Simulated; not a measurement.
# NiTe, PBE +U: a self-consistent calculation at fixed positions

Program: an electronic-structure code (development build), plane waves with its own PAW datasets. The cell is a known structure type with other elements put in, at an estimated volume. It was generated, and needn't be a real material.

## Input

Lengths are in Å, energies in eV and positions fractional. Keys for the starting density, mixing and convergence are left out.

```yaml
crystal:
  lattice:
    - [0.0, 2.80982868, 2.80982868]
    - [2.80982868, 0.0, 2.80982868]
    - [2.80982868, 2.80982868, 0.0]
  atoms:
    - { symbol: Ni, position: [0.0, 0.0, 0.0], spin: 2.0 }
    - { symbol: Te, position: [0.5, 0.5, 0.5] }
kpoints:
  mp_grid: { grid: [6, 6, 6], shift: [0.0, 0.0, 0.0] }
magnetization:
  spin_polarized: true
scf:
  occupations: { method: fermi_dirac, width: 0.0822 }
hamiltonian:
  pseudopotentials: { kind: paw }
  xc: pbe
  hubbard:
    projectors: all-electron-ortho-atomic
    sites: [{ species: Ni, l: d, u_eff: 3.17 }]
basis:
  ecutwfc: 420
```

## Result

- Free energy: -12818.3002 eV per cell, -6409.1501 eV per atom (its zero depends on the PAW datasets)
- Energy extrapolated to zero smearing: -12818.2897 eV per cell
- Valence electrons: 34
- k-points at the start of the run: 112 (the crystal's symmetry wasn't imposed)
- Spin: collinear
- Total spin moment of the cell: about 0.9 μB

Electrons near each atom are the smooth valence density's integral over a sphere (radii in Å: Ni 1.38, Te 1.40). The spheres may overlap, only waves up to 11 Å⁻¹ are summed, and the values aren't ionic charges. The spin moments are the program's own, from other spheres that don't overlap.

| Atom | Electrons | Spin moment, μB |
|---|---|---|
| Ni 1 | 17.20 | 0.91 |
| Te 2 | 14.07 | -0.01 |

Eigenvalues of the Hubbard occupation matrices (spin up; spin down):

- Ni 1 3d: 0.92 0.97 0.99 0.99 0.99; 0.22 0.80 0.98 0.98 0.98

Long-wave Fourier components of the smooth valence density, as the integral over the cell of the density times exp(-iG·r), in electrons:

| h k l | d, Å | Re | Im |
|---|---|---|---|
| 0 0 1 | 3.244 | 4.08 | 0.00 |
| 0 1 0 | 3.244 | 4.08 | 0.00 |
| 1 0 0 | 3.244 | 4.08 | 0.00 |
| 1 1 1 | 3.244 | 4.08 | 0.00 |
| 0 1 1 | 2.810 | 21.9 | 0.00 |
| 1 0 1 | 2.810 | 22.0 | 0.00 |
| 1 1 0 | 2.810 | 21.9 | 0.00 |
| 0 1 -1 | 1.987 | 16.4 | 0.00 |
| 1 0 -1 | 1.987 | 16.3 | 0.00 |
| 1 1 2 | 1.987 | 16.4 | 0.00 |
| 1 2 1 | 1.987 | 16.3 | 0.00 |
| 1 -1 0 | 1.987 | 16.4 | 0.00 |
| 2 1 1 | 1.987 | 16.4 | 0.00 |
| 0 1 2 | 1.694 | 4.29 | 0.00 |

This state isn't known to be the ground state.
